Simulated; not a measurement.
# HgLu, HSE06: a self-consistent calculation at fixed positions

Program: an electronic-structure code (development build), plane waves with its own PAW datasets. The cell matches entry 1523433 of the Crystallography Open Database, at 1.042 times its volume per atom.

## Input

Lengths are in Å, energies in eV and positions fractional. Keys for the starting density, mixing and convergence are left out.

```yaml
crystal:
  lattice:
    - [3.656679, 0.0, 0.0]
    - [0.0, 3.656679, 0.0]
    - [0.0, 0.0, 3.656679]
  atoms:
    - { symbol: Hg, position: [0.0, 0.0, 0.0] }
    - { symbol: Lu, position: [0.5, 0.5, 0.5] }
kpoints:
  mp_grid: { grid: [3, 3, 3], shift: [0, 0, 0] }
magnetization:
  spin_polarized: false
scf:
  occupations: { method: fermi_dirac, width: 0.0177 }
hamiltonian:
  pseudopotentials: { kind: paw }
  xc: hse06
basis:
  ecutwfc: 420
```

## Result

The hybrid ran on the mesh above. Its free energy and density were then corrected to a 5×5×5 mesh, by adding the change that a PBE run showed between the two meshes.

- Free energy: -28549.8258 eV per cell, -14274.9129 eV per atom (its zero depends on the PAW datasets)
- Valence electrons: 45
- k-points at the start of the run: 4
- Spin: not polarised

Electrons near each atom are the smooth valence density's integral over a sphere (radii in Å: Hg 1.40, Lu 1.40). The spheres may overlap, only waves up to 11 Å⁻¹ are summed, and the values aren't ionic charges.

| Atom | Electrons |
|---|---|
| Hg 1 | 18.74 |
| Lu 2 | 22.72 |

Long-wave Fourier components of the smooth valence density, as its integral over the cell times exp(-iG·r), in electrons:

| h k l | d, Å | Re | Im |
|---|---|---|---|
| 0 0 1 | 3.657 | -4.50 | 0.00 |
| 0 1 0 | 3.657 | -4.50 | 0.00 |
| 1 0 0 | 3.657 | -4.50 | 0.00 |
| 0 1 1 | 2.586 | 26.4 | 0.00 |
| 0 1 -1 | 2.586 | 26.4 | 0.00 |
| 1 0 1 | 2.586 | 26.4 | 0.00 |
| 1 0 -1 | 2.586 | 26.4 | 0.00 |
| 1 1 0 | 2.586 | 26.4 | 0.00 |
| 1 -1 0 | 2.586 | 26.4 | 0.00 |
| 1 1 1 | 2.111 | -4.98 | 0.00 |
| 1 1 -1 | 2.111 | -4.98 | 0.00 |
| 1 -1 1 | 2.111 | -4.98 | 0.00 |
| 1 -1 -1 | 2.111 | -4.98 | 0.00 |
| 0 0 2 | 1.828 | 18.0 | 0.00 |

This state isn't known to be the ground state.
